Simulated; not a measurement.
# Li4Te2MgN2Be2, r2SCAN: a self-consistent calculation at fixed positions

Program: an electronic-structure code (development build), plane waves with its own PAW datasets. The cell is a stack of two films. It was generated, and needn't be a real material.

## Input

Lengths are in Å, energies in eV and positions fractional. Keys for the starting density, mixing and convergence are left out.

```yaml
crystal:
  lattice:
    - [3.822319, 0.013968, 0.000409]
    - [1.923254, 3.279503, -0.013895]
    - [0.001614, -0.064213, 14.886591]
  atoms:
    - { symbol: Li, position: [0.494453, 0.397969, 0.280939] }
    - { symbol: Li, position: [0.81178, 0.736747, 0.653019] }
    - { symbol: Li, position: [0.824514, 0.734568, 0.092423] }
    - { symbol: Li, position: [0.153094, 0.069619, 0.461208] }
    - { symbol: Te, position: [0.141637, 0.075515, 0.187635] }
    - { symbol: Te, position: [0.490905, 0.388443, 0.560881] }
    - { symbol: Mg, position: [0.05845, 0.499384, 0.881268] }
    - { symbol: "N", position: [0.373491, 0.838261, 0.940368] }
    - { symbol: "N", position: [0.720218, 0.164966, 0.82547] }
    - { symbol: Be, position: [0.37984, 0.846971, 0.801376] }
    - { symbol: Be, position: [0.720262, 0.183791, 0.960618] }
kpoints:
  mp_grid: { grid: [6, 6, 2], shift: [0.0, 0.0, 0.5] }
magnetization:
  spin_polarized: false
scf:
  occupations: { method: fermi_dirac, width: 0.0141 }
  lower_state_search: "off"
hamiltonian:
  pseudopotentials: { kind: paw }
  xc: r2scan
basis:
  ecutwfc: 500
```

## Result

- Free energy: -17694.6807 eV per cell, -1608.6073 eV per atom (its zero depends on the PAW datasets)
- Energy extrapolated to zero smearing: -17694.6798 eV per cell
- Valence electrons: 68
- k-points at the start of the run: 36
- Spin: not polarised

Electrons near each atom are the smooth valence density's integral over a sphere (radii in Å: Li 1.40, Te 1.40, Mg 1.40, N 1.02, Be 1.31). The spheres may overlap, only waves up to 11 Å⁻¹ are summed, and the values aren't ionic charges.

| Atom | Electrons |
|---|---|
| Li 1 | 2.79 |
| Li 2 | 2.84 |
| Li 3 | 2.84 |
| Li 4 | 2.70 |
| Te 5 | 14.31 |
| Te 6 | 14.30 |
| Mg 7 | 9.25 |
| N 8 | 4.67 |
| N 9 | 4.68 |
| Be 10 | 1.59 |
| Be 11 | 1.68 |

Long-wave Fourier components of the smooth valence density, as its integral over the cell times exp(-iG·r), in electrons:

| h k l | d, Å | Re | Im |
|---|---|---|---|
| 0 0 1 | 14.886 | 5.32 | 3.72 |
| 0 0 2 | 7.443 | 1.79 | -5.23 |
| 0 0 3 | 4.962 | -24.0 | 25.9 |
| 0 0 4 | 3.721 | -7.79 | 1.42 |
| 1 1 0 | 3.311 | 5.15 | -1.17 |
| 1 0 0 | 3.290 | 0.04 | -8.09 |
| 0 1 0 | 3.272 | -1.79 | -9.46 |
| 1 1 -1 | 3.235 | 3.80 | -5.73 |
| 1 1 1 | 3.229 | -22.7 | -11.4 |
| 1 0 1 | 3.216 | 5.11 | -8.08 |
| 1 0 -1 | 3.209 | 21.5 | 2.32 |
| 0 1 -1 | 3.202 | 8.86 | 19.1 |
| 0 1 1 | 3.190 | 4.50 | -5.34 |
| 1 1 -2 | 3.030 | 3.70 | 11.5 |

This state isn't known to be the ground state.
